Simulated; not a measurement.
# Si2Er, PBE: a self-consistent calculation at fixed positions

Program: an electronic-structure code (development build), plane waves with its own PAW datasets. The cell is a crystal's, with a point defect. It was generated, and needn't be a real material.

## Input

Lengths are in Å, energies in eV and positions fractional. Keys for the starting density, mixing and convergence are left out.

```yaml
crystal:
  lattice:
    - [4.15432, 0.054131, 0.029237]
    - [2.010364, -5.11455, 0.182205]
    - [-0.026338, 0.122343, -3.798966]
  atoms:
    - { symbol: Si, position: [0.434609, 0.206088, 0.76575] }
    - { symbol: Si, position: [0.625182, 0.811654, 0.270262] }
    - { symbol: Er, position: [0.145839, 0.702649, 0.766161] }
kpoints:
  mp_grid: { grid: [5, 4, 5], shift: [0.5, 0.0, 0.0] }
magnetization:
  spin_polarized: false
scf:
  occupations: { method: fermi_dirac }
  lower_state_search: "off"
hamiltonian:
  pseudopotentials: { kind: paw }
  xc: pbe
basis:
  ecutwfc: 420
```

## Result

- Free energy: -13356.5526 eV per cell, -4452.1842 eV per atom (its zero depends on the PAW datasets)
- Energy extrapolated to zero smearing: -13356.2752 eV per cell
- Valence electrons: 30
- k-points at the start of the run: 51
- Spin: not polarised

Electrons near each atom are the smooth valence density's integral over a sphere (radii in Å: Si 1.40, Er 1.40). The spheres may overlap, only waves up to 11 Å⁻¹ are summed, and the values aren't ionic charges.

| Atom | Electrons |
|---|---|
| Si 1 | 2.97 |
| Si 2 | 3.19 |
| Er 3 | 20.10 |

Long-wave Fourier components of the smooth valence density, as its integral over the cell times exp(-iG·r), in electrons:

| h k l | d, Å | Re | Im |
|---|---|---|---|
| 0 1 0 | 5.132 | -3.76 | 17.7 |
| 1 0 0 | 3.886 | 7.24 | -12.6 |
| 1 1 0 | 3.814 | 6.85 | 14.2 |
| 0 0 1 | 3.793 | 1.61 | 16.3 |
| 0 1 -1 | 3.150 | 11.4 | 5.77 |
| 0 1 1 | 2.960 | -12.3 | -3.20 |
| 1 1 -1 | 2.742 | 12.9 | -6.83 |
| 1 0 1 | 2.728 | 12.5 | 6.80 |
| 1 0 -1 | 2.700 | -10.7 | -9.14 |
| 1 -1 0 | 2.676 | -12.2 | -4.62 |
| 1 1 1 | 2.640 | -10.8 | 8.98 |
| 1 2 0 | 2.607 | -12.2 | 3.95 |
| 0 2 0 | 2.566 | -11.8 | -6.96 |
| 1 -1 1 | 2.230 | 3.20 | -11.2 |

This state isn't known to be the ground state.
